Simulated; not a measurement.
# B2SrAu2, a composed functional: a self-consistent calculation at fixed positions

Program: an electronic-structure code (development build), plane waves with its own PAW datasets. The cell is a known structure type with other elements put in, at an estimated volume. It was generated, and needn't be a real material.

## Input

Lengths are in Å, energies in eV and positions fractional. Keys for the starting density, mixing and convergence are left out.

```yaml
crystal:
  lattice:
    - [0.0, 4.17128, 0.0]
    - [4.17128, 0.0, 0.0]
    - [2.08564, 2.08564, -4.779068]
  atoms:
    - { symbol: B, position: [0.375, 0.375, 0.25] }
    - { symbol: B, position: [0.625, 0.625, 0.75] }
    - { symbol: Sr, position: [0.0, 0.0, 0.0] }
    - { symbol: Au, position: [0.75, 0.25, 0.5] }
    - { symbol: Au, position: [0.25, 0.75, 0.5] }
kpoints:
  mp_grid: { grid: [5, 5, 4], shift: [0.0, 0.0, 0.0] }
magnetization:
  spin_polarized: false
scf:
  occupations: { method: fermi_dirac, width: 0.1345 }
  lower_state_search: "off"
hamiltonian:
  pseudopotentials: { kind: paw }
  xc: { exchange: { b88: 0.19, rpbe: 0.81 }, correlation: pbe }
basis:
  ecutwfc: 420
```

## Result

- Free energy: -30201.8942 eV per cell, -6040.3788 eV per atom (its zero depends on the PAW datasets)
- Energy extrapolated to zero smearing: -30201.8312 eV per cell
- Valence electrons: 54
- k-points at the start of the run: 33
- Spin: not polarised

Electrons near each atom are the smooth valence density's integral over a sphere (radii in Å: B 1.15, Sr 1.40, Au 1.40). The spheres may overlap, only waves up to 11 Å⁻¹ are summed, and the values aren't ionic charges.

| Atom | Electrons |
|---|---|
| B 1 | 2.44 |
| B 2 | 2.44 |
| Sr 3 | 8.13 |
| Au 4 | 17.99 |
| Au 5 | 17.99 |

Long-wave Fourier components of the smooth valence density, as its integral over the cell times exp(-iG·r), in electrons:

| h k l | d, Å | Re | Im |
|---|---|---|---|
| 0 0 1 | 4.779 | -23.9 | 0.00 |
| 0 1 0 | 3.823 | 3.37 | 0.00 |
| 0 1 1 | 3.823 | 3.37 | 0.00 |
| 1 0 0 | 3.823 | 3.37 | 0.00 |
| 1 0 1 | 3.823 | 3.37 | 0.00 |
| 1 1 1 | 2.950 | -16.0 | 0.00 |
| 1 -1 0 | 2.950 | -16.0 | 0.00 |
| 0 1 2 | 2.532 | 4.90 | 0.00 |
| 0 1 -1 | 2.532 | 4.90 | 0.00 |
| 1 0 2 | 2.532 | 4.90 | 0.00 |
| 1 0 -1 | 2.532 | 4.90 | 0.00 |
| 1 1 0 | 2.510 | 23.1 | 0.00 |
| 1 1 2 | 2.510 | 23.1 | 0.00 |
| 1 -1 1 | 2.510 | 23.1 | 0.00 |

This state isn't known to be the ground state.
